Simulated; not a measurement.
# Cd2Cu2As6, PBE +U: a self-consistent calculation at fixed positions

Program: an electronic-structure code (development build), plane waves with its own PAW datasets. The cell is a known structure type with other elements put in, then strained and with its atoms displaced. It was generated, and needn't be a real material.

## Input

Lengths are in Å, energies in eV and positions fractional. Keys for the starting density, mixing and convergence are left out.

```yaml
crystal:
  lattice:
    - [2.759006, -2.01547, -5.01248]
    - [-0.078882, 3.514681, -5.102894]
    - [4.05086, 1.929586, 5.060002]
  atoms:
    - { symbol: Cd, position: [0.337502, 0.345099, 0.025011] }
    - { symbol: Cd, position: [0.653727, 0.644888, 0.976884] }
    - { symbol: Cu, position: [0.149313, 0.142005, 0.464801], spin: 1.0 }
    - { symbol: Cu, position: [0.845, 0.85682, 0.525283], spin: 1.0 }
    - { symbol: As, position: [0.538143, 0.967525, 0.783586] }
    - { symbol: As, position: [0.273029, 0.527038, 0.75464] }
    - { symbol: As, position: [0.965718, 0.252985, 0.754968] }
    - { symbol: As, position: [0.44784, 0.031947, 0.22442] }
    - { symbol: As, position: [0.75327, 0.451602, 0.229032] }
    - { symbol: As, position: [0.045834, 0.724347, 0.236123] }
kpoints:
  mp_grid: { grid: [4, 4, 3], shift: [0.0, 0.5, 0.0] }
magnetization:
  spin_polarized: true
scf:
  occupations: { method: fermi_dirac }
hamiltonian:
  pseudopotentials: { kind: paw }
  xc: pbe
  hubbard:
    sites: [{ species: Cu, l: d, u_eff: 4.03 }]
    projectors: all-electron-ortho-atomic
basis:
  ecutwfc: 420
```

## Result

- Free energy: -58885.3194 eV per cell, -5888.5319 eV per atom (its zero depends on the PAW datasets)
- Energy extrapolated to zero smearing: -58885.2564 eV per cell
- Valence electrons: 168
- k-points at the start of the run: 24
- Spin: collinear, with every site's spin moment under 0.01 μB

Electrons near each atom are the smooth valence density's integral over a sphere (radii in Å: Cd 1.40, Cu 1.40, As 1.40). The spheres may overlap, only waves up to 11 Å⁻¹ are summed, and the values aren't ionic charges.

| Atom | Electrons |
|---|---|
| Cd 1 | 19.65 |
| Cd 2 | 19.68 |
| Cu 3 | 18.73 |
| Cu 4 | 18.68 |
| As 5 | 14.17 |
| As 6 | 14.15 |
| As 7 | 14.24 |
| As 8 | 14.16 |
| As 9 | 14.23 |
| As 10 | 14.24 |

Long-wave Fourier components of the smooth valence density, as its integral over the cell times exp(-iG·r), in electrons:

| h k l | d, Å | Re | Im |
|---|---|---|---|
| 0 0 1 | 5.760 | 9.05 | -1.25 |
| 0 1 0 | 5.138 | -0.71 | -2.34 |
| 1 0 0 | 5.091 | -0.18 | -2.00 |
| 1 1 -1 | 5.057 | -3.89 | -3.26 |
| 0 1 -1 | 4.628 | -42.4 | -0.90 |
| 1 1 0 | 4.503 | -34.1 | -1.98 |
| 1 0 -1 | 4.485 | -41.7 | 2.66 |
| 1 0 1 | 3.376 | -33.7 | -2.31 |
| 1 1 -2 | 3.349 | -24.8 | 1.93 |
| 0 1 1 | 3.345 | -29.2 | 0.00 |
| 1 -1 0 | 3.107 | 28.5 | 0.80 |
| 1 2 -1 | 3.097 | 28.8 | 1.77 |
| 2 1 -1 | 3.033 | 28.8 | 3.68 |
| 0 1 -2 | 2.939 | 2.49 | -2.43 |

This state isn't known to be the ground state.
